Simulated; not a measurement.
# ZrCrSe2, r2SCAN +U: a self-consistent calculation at fixed positions

Program: an electronic-structure code (development build), plane waves with its own PAW datasets. The cell is a known structure type with other elements put in, then strained and with its atoms displaced. It was generated, and needn't be a real material.

## Input

Lengths are in Å, energies in eV and positions fractional. Keys for the starting density, mixing and convergence are left out.

```yaml
crystal:
  lattice:
    - [1.972175, 3.218317, 0.009441]
    - [-1.836275, 3.139855, -0.049945]
    - [0.062034, -2.161657, 6.857422]
  atoms:
    - { symbol: Zr, position: [0.489616, 0.478717, 0.498668] }
    - { symbol: Cr, position: [0.00376, 0.029019, 0.043557] }
    - { symbol: Se, position: [0.254529, 0.271942, 0.794078] }
    - { symbol: Se, position: [0.813806, 0.694405, 0.224812] }
kpoints:
  mp_grid: { grid: [6, 6, 3], shift: [0.5, 0.5, 0.5] }
magnetization:
  spin_polarized: false
scf:
  occupations: { method: fermi_dirac }
  lower_state_search: "off"
hamiltonian:
  pseudopotentials: { kind: paw }
  xc: r2scan
  hubbard:
    projectors: all-electron-ortho-atomic
    sites: [{ species: Zr, l: d, u_eff: 1.46 }]
basis:
  ecutwfc: 500
```

## Result

- Free energy: -18533.3163 eV per cell, -4633.3291 eV per atom (its zero depends on the PAW datasets)
- Energy extrapolated to zero smearing: -18533.1949 eV per cell
- Valence electrons: 58
- k-points at the start of the run: 54
- Spin: not polarised

Electrons near each atom are the smooth valence density's integral over a sphere (radii in Å: Zr 1.40, Cr 1.40, Se 1.40). The spheres may overlap, only waves up to 11 Å⁻¹ are summed, and the values aren't ionic charges.

| Atom | Electrons |
|---|---|
| Zr 1 | 9.79 |
| Cr 2 | 13.28 |
| Se 3 | 15.12 |
| Se 4 | 15.40 |

Eigenvalues of the Hubbard occupation matrices (for one spin):

- Zr 1 4d: 0.22 0.24 0.28 0.34 0.39

Long-wave Fourier components of the smooth valence density, as its integral over the cell times exp(-iG·r), in electrons:

| h k l | d, Å | Re | Im |
|---|---|---|---|
| 0 0 1 | 6.841 | 8.51 | -3.89 |
| 0 0 2 | 3.421 | -5.90 | -2.68 |
| 1 0 0 | 3.295 | 7.72 | -1.59 |
| 0 1 0 | 3.151 | -1.97 | -3.19 |
| 1 1 -1 | 3.146 | 0.07 | -0.34 |
| 1 0 -1 | 3.146 | -4.90 | 6.05 |
| 0 1 -1 | 3.089 | -6.44 | -2.04 |
| 1 1 0 | 3.023 | -6.80 | 1.62 |
| 1 0 1 | 2.818 | 34.1 | -7.88 |
| 1 1 -2 | 2.717 | 32.2 | 4.07 |
| 0 1 1 | 2.678 | 30.7 | -2.30 |
| 0 1 -2 | 2.568 | -0.48 | 1.64 |
| 1 0 -2 | 2.559 | -8.85 | 5.14 |
| 1 1 1 | 2.496 | -2.27 | -3.92 |

This state isn't known to be the ground state.
